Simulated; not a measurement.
# Eu4Rh2Si6, PBE: a self-consistent calculation at fixed positions

Program: an electronic-structure code (development build), plane waves with its own PAW datasets. The cell is a known structure type with other elements put in, then strained and with its atoms displaced. It was generated, and needn't be a real material.

## Input

Lengths are in Å, energies in eV and positions fractional. Keys for the starting density, mixing and convergence are left out.

```yaml
crystal:
  lattice:
    - [4.243153, 7.261476, 0.015186]
    - [-4.222945, 7.249809, 0.027674]
    - [-0.006544, 0.012966, 4.394158]
  atoms:
    - { symbol: Eu, position: [0.46105, 0.509016, 0.013019] }
    - { symbol: Eu, position: [0.518134, 0.995864, 0.99434] }
    - { symbol: Eu, position: [0.997515, 0.497017, 0.98281] }
    - { symbol: Rh, position: [0.318855, 0.34248, 0.457406] }
    - { symbol: Rh, position: [0.66845, 0.64855, 0.512457] }
    - { symbol: Si, position: [0.190439, 0.145411, 0.527192] }
    - { symbol: Si, position: [0.842602, 0.32022, 0.496061] }
    - { symbol: Si, position: [0.670189, 0.171017, 0.475819] }
    - { symbol: Si, position: [0.849321, 0.816576, 0.511291] }
    - { symbol: Si, position: [0.143462, 0.681271, 0.511512] }
    - { symbol: Si, position: [0.337626, 0.82546, 0.483724] }
    - { symbol: Eu, position: [0.987224, 0.005164, 0.001684] }
kpoints:
  mp_grid: { grid: [3, 3, 4], shift: [0.5, 0.0, 0.0] }
magnetization:
  spin_polarized: false
scf:
  occupations: { method: fermi_dirac }
  lower_state_search: "off"
hamiltonian:
  pseudopotentials: { kind: paw }
  xc: pbe
basis:
  ecutwfc: 420
```

## Result

- Free energy: -51668.6273 eV per cell, -4305.7189 eV per atom (its zero depends on the PAW datasets)
- Energy extrapolated to zero smearing: -51666.9090 eV per cell
- Valence electrons: 126
- k-points at the start of the run: 19
- Spin: not polarised

Electrons near each atom are the smooth valence density's integral over a sphere (radii in Å: Eu 1.40, Rh 1.40, Si 1.40). The spheres may overlap, only waves up to 11 Å⁻¹ are summed, and the values aren't ionic charges.

| Atom | Electrons |
|---|---|
| Eu 1 | 14.67 |
| Eu 2 | 14.65 |
| Eu 3 | 14.67 |
| Rh 4 | 16.29 |
| Rh 5 | 16.27 |
| Si 6 | 3.41 |
| Si 7 | 3.42 |
| Si 8 | 3.34 |
| Si 9 | 3.51 |
| Si 10 | 3.59 |
| Si 11 | 3.43 |
| Eu 12 | 14.71 |

Long-wave Fourier components of the smooth valence density, as its integral over the cell times exp(-iG·r), in electrons:

| h k l | d, Å | Re | Im |
|---|---|---|---|
| 1 0 0 | 7.321 | -10.1 | -1.19 |
| 0 1 0 | 7.304 | -14.3 | 0.42 |
| 1 1 0 | 7.255 | -11.6 | 3.44 |
| 0 0 1 | 4.394 | 9.96 | -1.82 |
| 1 -1 0 | 4.233 | 21.7 | 6.01 |
| 2 1 0 | 4.205 | 23.1 | -2.66 |
| 1 2 0 | 4.195 | 22.3 | 1.91 |
| 0 1 1 | 3.774 | 8.74 | 1.35 |
| 1 1 1 | 3.768 | 13.6 | 2.60 |
| 1 0 1 | 3.768 | 5.85 | 2.81 |
| 1 0 -1 | 3.767 | 13.4 | -3.24 |
| 0 1 -1 | 3.756 | 16.0 | -1.08 |
| 1 1 -1 | 3.749 | 5.64 | 6.13 |
| 2 0 0 | 3.661 | 24.1 | 4.21 |

This state isn't known to be the ground state.
